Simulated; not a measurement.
# Ru6Ti2H2S, r2SCAN: a self-consistent calculation at fixed positions

Program: an electronic-structure code (development build), plane waves with its own PAW datasets. The cell is a stack of two films. It was generated, and needn't be a real material.

## Input

Lengths are in Å, energies in eV and positions fractional. Keys for the starting density, mixing and convergence are left out.

```yaml
crystal:
  lattice:
    - [3.898678, -0.059199, 0.091803]
    - [0.059199, -3.809043, 0.021907]
    - [0.237995, -0.056794, 10.039809]
  atoms:
    - { symbol: Ru, position: [0.920282, 0.562915, 0.088568], spin: 2.0 }
    - { symbol: Ru, position: [0.921013, 0.578139, 0.437478], spin: 2.0 }
    - { symbol: Ru, position: [0.421728, 0.069349, 0.094064], spin: 2.0 }
    - { symbol: Ru, position: [0.404531, 0.073748, 0.434315], spin: 2.0 }
    - { symbol: Ru, position: [0.900852, 0.043041, 0.250799], spin: 2.0 }
    - { symbol: Ru, position: [0.912233, 0.074885, 0.611767], spin: 2.0 }
    - { symbol: Ti, position: [0.416073, 0.550626, 0.261464], spin: 1.0 }
    - { symbol: Ti, position: [0.418199, 0.566191, 0.604571], spin: 1.0 }
    - { symbol: H, position: [0.595035, 0.703779, 0.764042] }
    - { symbol: H, position: [0.115973, 0.1891, 0.75718] }
    - { symbol: S, position: [0.629625, 0.211061, 0.917613] }
kpoints:
  mp_grid: { grid: [5, 5, 2], shift: [0.5, 0.0, 0.5] }
magnetization:
  spin_polarized: true
scf:
  occupations: { method: gaussian, width: 0.0759 }
hamiltonian:
  pseudopotentials: { kind: paw }
  xc: r2scan
basis:
  ecutwfc: 500
```

## Result

- Free energy: -41288.4660 eV per cell, -3753.4969 eV per atom (its zero depends on the PAW datasets)
- Energy extrapolated to zero smearing: -41288.4526 eV per cell
- Valence electrons: 128
- k-points at the start of the run: 25
- Spin: collinear, with every site's spin moment under 0.01 μB

Electrons near each atom are the smooth valence density's integral over a sphere (radii in Å: Ru 1.40, Ti 1.40, H 0.66, S 1.32). The spheres may overlap, only waves up to 11 Å⁻¹ are summed, and the values aren't ionic charges.

| Atom | Electrons |
|---|---|
| Ru 1 | 15.36 |
| Ru 2 | 15.61 |
| Ru 3 | 15.90 |
| Ru 4 | 15.61 |
| Ru 5 | 15.72 |
| Ru 6 | 15.36 |
| Ti 7 | 11.60 |
| Ti 8 | 11.20 |
| H 9 | 0.61 |
| H 10 | 0.63 |
| S 11 | 5.64 |

Long-wave Fourier components of the smooth valence density, as its integral over the cell times exp(-iG·r), in electrons:

| h k l | d, Å | Re | Im |
|---|---|---|---|
| 0 0 1 | 10.031 | -19.0 | -33.6 |
| 0 0 2 | 5.016 | 11.4 | -21.8 |
| 1 0 0 | 3.894 | 2.35 | 5.91 |
| 0 1 0 | 3.808 | 6.25 | -5.70 |
| 1 0 1 | 3.689 | -4.39 | 1.18 |
| 1 0 -1 | 3.574 | -2.92 | 3.22 |
| 0 1 1 | 3.572 | 1.26 | -3.22 |
| 0 1 -1 | 3.548 | -2.77 | -1.30 |
| 0 0 3 | 3.344 | -0.92 | -4.27 |
| 1 0 2 | 3.148 | -0.67 | -5.46 |
| 0 1 2 | 3.048 | -3.48 | -2.88 |
| 0 1 -2 | 3.018 | -2.99 | 1.55 |
| 1 0 -2 | 3.008 | -2.81 | 2.77 |
| 1 1 0 | 2.765 | -4.17 | 3.70 |

This state isn't known to be the ground state.
